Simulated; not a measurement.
# Th2Te2, PBE: a self-consistent calculation at fixed positions

Program: an electronic-structure code (development build), plane waves with its own PAW datasets. The cell is strained, with displaced atoms. It was generated, and needn't be a real material.

## Input

Lengths are in Å, energies in eV and positions fractional. Keys for the starting density, mixing and convergence are left out.

```yaml
crystal:
  lattice:
    - [7.732927, 0.004276, 0.000193]
    - [0.002138, 3.868494, -0.003142]
    - [9.7e-05, -0.003142, 3.863323]
  atoms:
    - { symbol: Th, position: [0.00615, 0.988127, 0.993981] }
    - { symbol: Th, position: [0.489893, 0.02783, 0.008373] }
    - { symbol: Te, position: [0.240379, 0.51193, 0.504852] }
    - { symbol: Te, position: [0.746622, 0.480863, 0.508183] }
kpoints:
  mp_grid: { grid: [3, 5, 5], shift: [0.5, 0.5, 0.0] }
magnetization:
  spin_polarized: false
scf:
  occupations: { method: fermi_dirac }
  lower_state_search: "off"
hamiltonian:
  pseudopotentials: { kind: paw }
  xc: pbe
basis:
  ecutwfc: 420
```

## Result

- Free energy: -40431.5236 eV per cell, -10107.8809 eV per atom (its zero depends on the PAW datasets)
- Energy extrapolated to zero smearing: -40431.4812 eV per cell
- Valence electrons: 56
- k-points at the start of the run: 38
- Spin: not polarised

Electrons near each atom are the smooth valence density's integral over a sphere (radii in Å: Th 1.40, Te 1.40). The spheres may overlap, only waves up to 11 Å⁻¹ are summed, and the values aren't ionic charges.

| Atom | Electrons |
|---|---|
| Th 1 | 8.56 |
| Th 2 | 8.55 |
| Te 3 | 14.25 |
| Te 4 | 14.21 |

Long-wave Fourier components of the smooth valence density, as its integral over the cell times exp(-iG·r), in electrons:

| h k l | d, Å | Re | Im |
|---|---|---|---|
| 1 0 0 | 7.733 | 0.59 | -0.99 |
| 0 1 0 | 3.869 | -11.0 | -1.11 |
| 2 0 0 | 3.866 | -11.1 | -1.58 |
| 0 0 1 | 3.863 | -11.1 | 0.85 |
| 1 1 0 | 3.461 | 1.70 | 0.81 |
| 1 -1 0 | 3.458 | -2.36 | -1.82 |
| 1 0 1 | 3.456 | -0.63 | -0.09 |
| 1 0 -1 | 3.456 | -0.17 | -1.00 |
| 2 1 0 | 2.736 | 23.2 | 1.64 |
| 0 1 -1 | 2.736 | 23.1 | 0.83 |
| 2 -1 0 | 2.733 | 22.9 | 1.46 |
| 2 0 1 | 2.733 | 23.2 | 0.80 |
| 2 0 -1 | 2.733 | 23.0 | 2.29 |
| 0 1 1 | 2.731 | 23.1 | -0.66 |

This state isn't known to be the ground state.
